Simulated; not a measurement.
# Cd2Sn3, a composed functional: a self-consistent calculation at fixed positions

Program: an electronic-structure code (development build), plane waves with its own PAW datasets. The cell is a known structure type with other elements put in, at an estimated volume. It was generated, and needn't be a real material.

## Input

Lengths are in Å, energies in eV and positions fractional. Keys for the starting density, mixing and convergence are left out.

```yaml
crystal:
  lattice:
    - [2.42864, 4.206524, 0.0]
    - [-2.42864, 4.206524, 0.0]
    - [0.0, 0.0, 5.864715]
  atoms:
    - { symbol: Cd, position: [0.3333, 0.3334, 0.138] }
    - { symbol: Cd, position: [0.6667, 0.6666, 0.862] }
    - { symbol: Sn, position: [0.0, 0.0, 0.0] }
    - { symbol: Sn, position: [0.3333, 0.3334, 0.625] }
    - { symbol: Sn, position: [0.6667, 0.6666, 0.375] }
kpoints:
  mp_grid: { grid: [4, 4, 3], shift: [0.0, 0.0, 0.5] }
magnetization:
  spin_polarized: false
scf:
  occupations: { method: gaussian, width: 0.0815 }
  lower_state_search: "off"
hamiltonian:
  pseudopotentials: { kind: paw }
  xc: { exchange: slater, correlation: lyp }
basis:
  ecutwfc: 420
```

## Result

- Free energy: -33576.1474 eV per cell, -6715.2295 eV per atom (its zero depends on the PAW datasets)
- Energy extrapolated to zero smearing: -33576.1402 eV per cell
- Valence electrons: 82
- k-points at the start of the run: 17
- Spin: not polarised

Electrons near each atom are the smooth valence density's integral over a sphere (radii in Å: Cd 1.40, Sn 1.40). The spheres may overlap, only waves up to 11 Å⁻¹ are summed, and the values aren't ionic charges.

| Atom | Electrons |
|---|---|
| Cd 1 | 18.89 |
| Cd 2 | 18.89 |
| Sn 3 | 12.30 |
| Sn 4 | 12.23 |
| Sn 5 | 12.23 |

Long-wave Fourier components of the smooth valence density, as its integral over the cell times exp(-iG·r), in electrons:

| h k l | d, Å | Re | Im |
|---|---|---|---|
| 0 0 1 | 5.865 | 18.1 | 0.00 |
| 0 1 0 | 4.207 | -16.0 | 0.00 |
| 1 0 0 | 4.207 | -16.0 | 0.00 |
| 1 1 0 | 4.207 | -16.0 | 0.00 |
| 0 1 1 | 3.418 | -2.20 | 0.00 |
| 0 1 -1 | 3.418 | 14.1 | 0.00 |
| 1 0 1 | 3.418 | -2.20 | 0.00 |
| 1 0 -1 | 3.418 | 14.1 | 0.00 |
| 1 1 1 | 3.418 | 14.1 | 0.00 |
| 1 1 -1 | 3.418 | -2.20 | 0.00 |
| 0 0 2 | 2.932 | 3.63 | 0.00 |
| 1 2 0 | 2.429 | 42.4 | 0.00 |
| 1 -1 0 | 2.429 | 42.4 | 0.00 |
| 2 1 0 | 2.429 | 42.4 | 0.00 |

This state isn't known to be the ground state.
